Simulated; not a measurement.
# CuLiO2, HSE06: a self-consistent calculation at fixed positions

Program: an electronic-structure code (development build), plane waves with its own PAW datasets. The cell is a known structure type with other elements put in, at an estimated volume. It was generated, and needn't be a real material.

## Input

Lengths are in Å, energies in eV and positions fractional. Keys for the starting density, mixing and convergence are left out.

```yaml
crystal:
  lattice:
    - [2.97393283, 0.0, 0.0]
    - [-1.48696642, 2.5755046, 0.0]
    - [-1.48696642, 0.85850153, 4.69395944]
  atoms:
    - { symbol: Cu, position: [0.0, 0.0, 0.0], spin: 1.0 }
    - { symbol: Li, position: [0.5, 0.5, 0.5], spin: 0.0 }
    - { symbol: O, position: [0.25, 0.75, 0.75], spin: 0.0 }
    - { symbol: O, position: [0.75, 0.25, 0.25], spin: 0.0 }
kpoints:
  mp_grid: { grid: [3, 3, 1], shift: [0, 0, 0] }
magnetization:
  spin_polarized: true
scf:
  occupations: { method: fermi_dirac, width: 0.0346 }
hamiltonian:
  pseudopotentials: { kind: paw }
  xc: hse06
basis:
  ecutwfc: 420
```

## Result

The hybrid ran on the mesh above. Its free energy and density were then corrected to a 7×7×4 mesh, by adding the change that a PBE run showed between the two meshes.

- Free energy: -7962.1878 eV per cell, -1990.5470 eV per atom (its zero depends on the PAW datasets)
- Valence electrons: 34
- k-points at the start of the run: 4
- Spin: collinear
- Total spin moment of the cell: about 2.0 μB

Electrons near each atom are the smooth valence density's integral over a sphere (radii in Å: Cu 1.40, Li 1.40, O 0.95). The spheres may overlap, only waves up to 11 Å⁻¹ are summed, and the values aren't ionic charges. The spin moments are the program's own, from other spheres that don't overlap.

| Atom | Electrons | Spin moment, μB |
|---|---|---|
| Cu 1 | 18.72 | 0.99 |
| Li 2 | 3.45 | 0.01 |
| O 3 | 5.61 | 0.52 |
| O 4 | 5.61 | 0.52 |

Long-wave Fourier components of the smooth valence density, as its integral over the cell times exp(-iG·r), in electrons:

| h k l | d, Å | Re | Im |
|---|---|---|---|
| 0 0 1 | 4.694 | 14.3 | 0.00 |
| 0 1 0 | 2.534 | 11.5 | 0.00 |
| 1 0 0 | 2.534 | 11.5 | 0.00 |
| 1 -1 -1 | 2.534 | 11.5 | 0.00 |
| 0 1 1 | 2.419 | 7.00 | 0.00 |
| 1 0 -1 | 2.419 | 7.00 | 0.00 |
| 1 -1 0 | 2.419 | 7.00 | 0.00 |
| 0 0 2 | 2.347 | 7.00 | 0.00 |
| 0 1 -1 | 2.079 | 19.5 | 0.00 |
| 1 0 1 | 2.079 | 19.5 | 0.00 |
| 1 -1 -2 | 2.079 | 19.5 | 0.00 |
| 1 -1 1 | 1.901 | 9.43 | 0.00 |
| 0 1 2 | 1.901 | 9.43 | 0.00 |
| 1 0 -2 | 1.901 | 9.43 | 0.00 |

This state isn't known to be the ground state.
